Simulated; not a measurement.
# La2H2As2, r2SCAN +U: a self-consistent calculation at fixed positions

Program: an electronic-structure code (development build), plane waves with its own PAW datasets. The cell is a known structure type with other elements put in, at an estimated volume. It was generated, and needn't be a real material.

## Input

Lengths are in Å, energies in eV and positions fractional. Keys for the starting density, mixing and convergence are left out.

```yaml
crystal:
  lattice:
    - [4.288596, 0.0, 0.0]
    - [0.0, 4.288596, 0.0]
    - [0.0, 0.0, 6.988067]
  atoms:
    - { symbol: La, position: [0.0, 0.5, 0.19] }
    - { symbol: La, position: [0.5, 0.0, 0.81] }
    - { symbol: H, position: [0.0, 0.0, 0.0] }
    - { symbol: H, position: [0.5, 0.5, 0.0] }
    - { symbol: As, position: [0.0, 0.5, 0.68] }
    - { symbol: As, position: [0.5, 0.0, 0.32] }
kpoints:
  mp_grid: { grid: [4, 4, 3], shift: [0.0, 0.0, 0.0] }
magnetization:
  spin_polarized: false
scf:
  occupations: { method: fermi_dirac }
  lower_state_search: "off"
hamiltonian:
  pseudopotentials: { kind: paw }
  xc: r2scan
  hubbard:
    projectors: all-electron-ortho-atomic
    sites: [{ species: La, l: f, u_eff: 1.42 }]
basis:
  ecutwfc: 500
```

## Result

- Free energy: -22295.6079 eV per cell, -3715.9347 eV per atom (its zero depends on the PAW datasets)
- Energy extrapolated to zero smearing: -22295.5578 eV per cell
- Valence electrons: 54
- k-points at the start of the run: 12
- Spin: not polarised

Electrons near each atom are the smooth valence density's integral over a sphere (radii in Å: La 1.40, H 0.66, As 1.40). The spheres may overlap, only waves up to 11 Å⁻¹ are summed, and the values aren't ionic charges.

| Atom | Electrons |
|---|---|
| La 1 | 8.10 |
| La 2 | 8.10 |
| H 3 | 0.64 |
| H 4 | 0.64 |
| As 5 | 13.97 |
| As 6 | 13.97 |

Eigenvalues of the Hubbard occupation matrices (for one spin):

- La 1 4f: 0.01 0.01 0.01 0.01 0.01 0.01 0.01
- La 2 4f: 0.01 0.01 0.01 0.01 0.01 0.01 0.01

Long-wave Fourier components of the smooth valence density, as its integral over the cell times exp(-iG·r), in electrons:

| h k l | d, Å | Re | Im |
|---|---|---|---|
| 0 0 1 | 6.988 | -3.43 | 0.00 |
| 0 1 1 | 3.655 | 0.00 | -10.8 |
| 0 1 -1 | 3.655 | 0.00 | 10.8 |
| 1 0 1 | 3.655 | 0.00 | 10.8 |
| 1 0 -1 | 3.655 | 0.00 | -10.8 |
| 0 0 2 | 3.494 | -19.8 | 0.00 |
| 1 1 0 | 3.033 | -26.7 | 0.00 |
| 1 -1 0 | 3.033 | -26.7 | 0.00 |
| 1 1 1 | 2.782 | 6.90 | 0.00 |
| 1 1 -1 | 2.782 | 6.90 | 0.00 |
| 1 -1 1 | 2.782 | 6.90 | 0.00 |
| 1 -1 -1 | 2.782 | 6.90 | 0.00 |
| 0 1 2 | 2.709 | 0.00 | 18.9 |
| 0 1 -2 | 2.709 | 0.00 | -18.9 |

This state isn't known to be the ground state.
